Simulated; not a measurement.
# CeGe2Cr2C, PBE: a self-consistent calculation at fixed positions

Program: an electronic-structure code (development build), plane waves with its own PAW datasets. The cell is a known structure type with other elements put in, then strained and with its atoms displaced. It was generated, and needn't be a real material.

## Input

Lengths are in Å, energies in eV and positions fractional. Keys for the starting density, mixing and convergence are left out.

```yaml
crystal:
  lattice:
    - [4.047977, -0.021932, 0.008155]
    - [-0.021932, 4.016908, 0.014788]
    - [0.010742, 0.019478, 5.36114]
  atoms:
    - { symbol: Ce, position: [0.025973, 0.007227, 0.978157] }
    - { symbol: Ge, position: [0.475815, 0.504685, 0.24166] }
    - { symbol: Ge, position: [0.475911, 0.53589, 0.76697] }
    - { symbol: Cr, position: [0.985171, 0.499121, 0.48009] }
    - { symbol: Cr, position: [0.467207, 0.019753, 0.508646] }
    - { symbol: C, position: [0.006734, 0.032359, 0.499905] }
kpoints:
  mp_grid: { grid: [5, 5, 4], shift: [0.0, 0.5, 0.5] }
magnetization:
  spin_polarized: false
scf:
  occupations: { method: fermi_dirac }
  lower_state_search: "off"
hamiltonian:
  pseudopotentials: { kind: paw }
  xc: pbe
basis:
  ecutwfc: 420
```

## Result

- Free energy: -22173.7854 eV per cell, -3695.6309 eV per atom (its zero depends on the PAW datasets)
- Energy extrapolated to zero smearing: -22173.6823 eV per cell
- Valence electrons: 72
- k-points at the start of the run: 50
- Spin: not polarised

Electrons near each atom are the smooth valence density's integral over a sphere (radii in Å: Ce 1.40, Ge 1.40, Cr 1.40, C 1.06). The spheres may overlap, only waves up to 11 Å⁻¹ are summed, and the values aren't ionic charges.

| Atom | Electrons |
|---|---|
| Ce 1 | 9.43 |
| Ge 2 | 13.43 |
| Ge 3 | 13.40 |
| Cr 4 | 14.11 |
| Cr 5 | 14.15 |
| C 6 | 3.95 |

Long-wave Fourier components of the smooth valence density, as its integral over the cell times exp(-iG·r), in electrons:

| h k l | d, Å | Re | Im |
|---|---|---|---|
| 0 0 1 | 5.361 | -17.2 | 0.29 |
| 1 0 0 | 4.048 | -12.2 | -5.92 |
| 0 1 0 | 4.017 | -12.4 | 0.47 |
| 1 0 1 | 3.237 | 1.18 | -0.89 |
| 0 1 1 | 3.226 | -0.81 | 4.64 |
| 1 0 -1 | 3.224 | 0.46 | 1.17 |
| 0 1 -1 | 3.203 | 2.87 | -0.95 |
| 1 -1 0 | 2.867 | 6.64 | 1.27 |
| 1 1 0 | 2.836 | 6.73 | -2.64 |
| 0 0 2 | 2.680 | 4.60 | 3.19 |
| 1 -1 -1 | 2.530 | 20.0 | 2.61 |
| 1 -1 1 | 2.526 | 17.0 | 3.67 |
| 1 1 1 | 2.515 | 20.6 | 2.34 |
| 1 1 -1 | 2.498 | 17.0 | 0.34 |

This state isn't known to be the ground state.
